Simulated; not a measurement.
# Cr2Te2, PBE: a self-consistent calculation at fixed positions

Program: an electronic-structure code (development build), plane waves with its own PAW datasets. The cell is a known structure type with other elements put in, at an estimated volume. It was generated, and needn't be a real material.

## Input

Lengths are in Å, energies in eV and positions fractional. Keys for the starting density, mixing and convergence are left out.

```yaml
crystal:
  lattice:
    - [5.94969214, 2.97484607, 2.97484607]
    - [2.97484607, 5.94969214, 2.97484607]
    - [2.97484607, 2.97484607, 5.94969214]
  atoms:
    - { symbol: Cr, position: [0.0, 0.0, 0.0], spin: 4.0 }
    - { symbol: Cr, position: [0.5, 0.5, 0.5], spin: 4.0 }
    - { symbol: Te, position: [0.25, 0.25, 0.25] }
    - { symbol: Te, position: [0.75, 0.75, 0.75] }
kpoints:
  mp_grid: { grid: [5, 5, 5], shift: [0.0, 0.0, 0.0] }
magnetization:
  spin_polarized: true
scf:
  occupations: { method: fermi_dirac }
hamiltonian:
  pseudopotentials: { kind: paw }
  xc: pbe
basis:
  ecutwfc: 420
```

## Result

- Free energy: -20715.1088 eV per cell, -5178.7772 eV per atom (its zero depends on the PAW datasets)
- Energy extrapolated to zero smearing: -20715.0751 eV per cell
- Valence electrons: 60
- k-points at the start of the run: 19
- Spin: collinear
- Total spin moment of the cell: about 8.0 μB

Electrons near each atom are the smooth valence density's integral over a sphere (radii in Å: Cr 1.40, Te 1.40). The spheres may overlap, only waves up to 11 Å⁻¹ are summed, and the values aren't ionic charges. The spin moments are the program's own, from other spheres that don't overlap.

| Atom | Electrons | Spin moment, μB |
|---|---|---|
| Cr 1 | 12.82 | 3.86 |
| Cr 2 | 12.82 | 3.86 |
| Te 3 | 14.11 | -0.16 |
| Te 4 | 14.11 | -0.16 |

Long-wave Fourier components of the smooth valence density, as its integral over the cell times exp(-iG·r), in electrons:

| h k l | d, Å | Re | Im |
|---|---|---|---|
| 0 1 1 | 3.435 | -0.69 | 0.00 |
| 1 0 1 | 3.435 | -0.69 | 0.00 |
| 1 1 0 | 3.435 | -0.69 | 0.00 |
| 2 2 2 | 3.435 | -0.69 | 0.00 |
| 1 1 2 | 2.975 | 37.2 | 0.00 |
| 1 2 1 | 2.975 | 37.2 | 0.00 |
| 2 1 1 | 2.975 | 37.2 | 0.00 |
| 0 1 -1 | 2.103 | 26.9 | 0.00 |
| 1 -1 0 | 2.103 | 26.9 | 0.00 |
| 1 0 -1 | 2.103 | 26.9 | 0.00 |
| 2 3 3 | 2.103 | 26.9 | 0.00 |
| 3 2 3 | 2.103 | 26.9 | 0.00 |
| 3 3 2 | 2.103 | 26.9 | 0.00 |
| 0 2 0 | 1.794 | 1.68 | 0.00 |

This state isn't known to be the ground state.
